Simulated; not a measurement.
# Ag2Sn2Dy2, PBE: a self-consistent calculation at fixed positions

Program: an electronic-structure code (development build), plane waves with its own PAW datasets. The cell is strained, with displaced atoms. It was generated, and needn't be a real material.

## Input

Lengths are in Å, energies in eV and positions fractional. Keys for the starting density, mixing and convergence are left out.

```yaml
crystal:
  lattice:
    - [4.736272, -0.051129, 0.023913]
    - [-2.412415, 4.117671, -0.146576]
    - [0.037502, -0.243772, 7.449951]
  atoms:
    - { symbol: Ag, position: [0.662897, 0.304987, 0.327368] }
    - { symbol: Ag, position: [0.37262, 0.693299, 0.796601] }
    - { symbol: Sn, position: [0.663661, 0.256065, 0.730741] }
    - { symbol: Sn, position: [0.314194, 0.588931, 0.205417] }
    - { symbol: Dy, position: [0.976806, 0.967796, 0.959646], spin: 5.0 }
    - { symbol: Dy, position: [0.03654, 0.082469, 0.52766], spin: 5.0 }
kpoints:
  mp_grid: { grid: [5, 5, 3], shift: [0.5, 0.5, 0.5] }
magnetization:
  spin_polarized: true
scf:
  occupations: { method: gaussian, width: 0.1159 }
hamiltonian:
  pseudopotentials: { kind: paw }
  xc: pbe
basis:
  ecutwfc: 420
```

## Result

- Free energy: -48441.4612 eV per cell, -8073.5769 eV per atom (its zero depends on the PAW datasets)
- Energy extrapolated to zero smearing: -48441.4066 eV per cell
- Valence electrons: 106
- k-points at the start of the run: 38
- Spin: collinear
- Total spin moment of the cell: about 9.4 μB

Electrons near each atom are the smooth valence density's integral over a sphere (radii in Å: Ag 1.40, Sn 1.40, Dy 1.40). The spheres may overlap, only waves up to 11 Å⁻¹ are summed, and the values aren't ionic charges. The spin moments are the program's own, from other spheres that don't overlap.

| Atom | Electrons | Spin moment, μB |
|---|---|---|
| Ag 1 | 18.12 | 0.01 |
| Ag 2 | 18.36 | 0.00 |
| Sn 3 | 12.62 | 0.00 |
| Sn 4 | 12.30 | 0.00 |
| Dy 5 | 17.87 | 4.59 |
| Dy 6 | 17.89 | 4.59 |

Long-wave Fourier components of the smooth valence density, as the integral over the cell of the density times exp(-iG·r), in electrons:

| h k l | d, Å | Re | Im |
|---|---|---|---|
| 0 0 1 | 7.438 | -1.50 | 9.37 |
| 1 -1 0 | 4.135 | 3.45 | 9.89 |
| 0 1 0 | 4.085 | 8.49 | -9.40 |
| 1 0 0 | 4.060 | 1.95 | 0.21 |
| 0 0 2 | 3.719 | -11.5 | 14.5 |
| 0 1 -1 | 3.683 | 9.84 | 9.91 |
| 1 -1 1 | 3.679 | -5.14 | 8.93 |
| 1 0 -1 | 3.601 | -3.95 | -8.53 |
| 1 -1 -1 | 3.553 | 11.7 | 5.76 |
| 1 0 1 | 3.527 | 4.24 | -5.06 |
| 0 1 1 | 3.486 | -9.77 | 34.0 |
| 0 1 -2 | 2.844 | 31.7 | -2.52 |
| 1 -1 2 | 2.823 | 43.4 | -8.46 |
| 1 0 -2 | 2.777 | 45.3 | 5.28 |

This state isn't known to be the ground state. An open f shell has many self-consistent states, and a run often ends in a higher one.
